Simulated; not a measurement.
# Cl4Rb2I2Pd, a composed functional: a self-consistent calculation at fixed positions

Program: an electronic-structure code (development build), plane waves with its own PAW datasets. The cell is a known structure type with other elements put in, then strained and with its atoms displaced. It was generated, and needn't be a real material.

## Input

Lengths are in Å, energies in eV and positions fractional. Keys for the starting density, mixing and convergence are left out.

```yaml
crystal:
  lattice:
    - [-4.137527, 4.191613, 4.56263]
    - [3.912515, -4.133573, 4.298807]
    - [4.36159, 4.357635, -4.508532]
  atoms:
    - { symbol: Cl, position: [0.2016, 0.196922, 0.417249] }
    - { symbol: Cl, position: [0.208482, 0.80026, 0.010173] }
    - { symbol: Cl, position: [0.782397, 0.783597, 0.582131] }
    - { symbol: Cl, position: [0.789643, 0.208993, 0.014382] }
    - { symbol: Rb, position: [0.241329, 0.751563, 0.501911] }
    - { symbol: Rb, position: [0.752193, 0.257115, 0.499754] }
    - { symbol: I, position: [0.349847, 0.345056, 0.997237] }
    - { symbol: I, position: [0.65853, 0.64697, 0.998443] }
    - { symbol: Pd, position: [0.993027, 0.986424, 0.994798] }
kpoints:
  mp_grid: { grid: [3, 3, 3], shift: [0.0, 0.5, 0.5] }
magnetization:
  spin_polarized: false
scf:
  occupations: { method: fermi_dirac }
  lower_state_search: "off"
hamiltonian:
  pseudopotentials: { kind: paw }
  xc: { exchange: { pbe: 0.3, rpw86: 0.7 }, correlation: pbe }
basis:
  ecutwfc: 420
```

## Result

- Free energy: -33060.4599 eV per cell, -3673.3844 eV per atom (its zero depends on the PAW datasets)
- Energy extrapolated to zero smearing: -33060.4488 eV per cell
- Valence electrons: 98
- k-points at the start of the run: 14
- Spin: not polarised

Electrons near each atom are the smooth valence density's integral over a sphere (radii in Å: Cl 1.28, Rb 1.40, I 1.40, Pd 1.40). The spheres may overlap, only waves up to 11 Å⁻¹ are summed, and the values aren't ionic charges.

| Atom | Electrons |
|---|---|
| Cl 1 | 6.12 |
| Cl 2 | 6.19 |
| Cl 3 | 6.13 |
| Cl 4 | 6.15 |
| Rb 5 | 7.41 |
| Rb 6 | 7.41 |
| I 7 | 15.03 |
| I 8 | 15.04 |
| Pd 9 | 17.06 |

Long-wave Fourier components of the smooth valence density, as its integral over the cell times exp(-iG·r), in electrons:

| h k l | d, Å | Re | Im |
|---|---|---|---|
| 1 0 -1 | 6.199 | 4.64 | 1.25 |
| 1 0 0 | 6.192 | 5.84 | 1.33 |
| 0 0 1 | 6.102 | 32.7 | 0.04 |
| 0 1 -1 | 6.101 | 5.49 | 0.97 |
| 0 1 0 | 5.889 | 5.07 | 1.00 |
| 1 -1 0 | 5.783 | 32.4 | -3.27 |
| 1 1 -1 | 4.426 | 14.0 | 3.23 |
| 1 -1 1 | 4.270 | 33.7 | -0.13 |
| 1 -1 -1 | 4.129 | 33.2 | -2.89 |
| 1 1 -2 | 3.630 | 16.5 | 1.41 |
| 2 0 -1 | 3.595 | 15.8 | 1.90 |
| 0 1 -2 | 3.566 | -4.25 | 0.28 |
| 1 0 -2 | 3.543 | -3.84 | 0.46 |
| 1 0 1 | 3.539 | -4.00 | 0.67 |

This state isn't known to be the ground state.
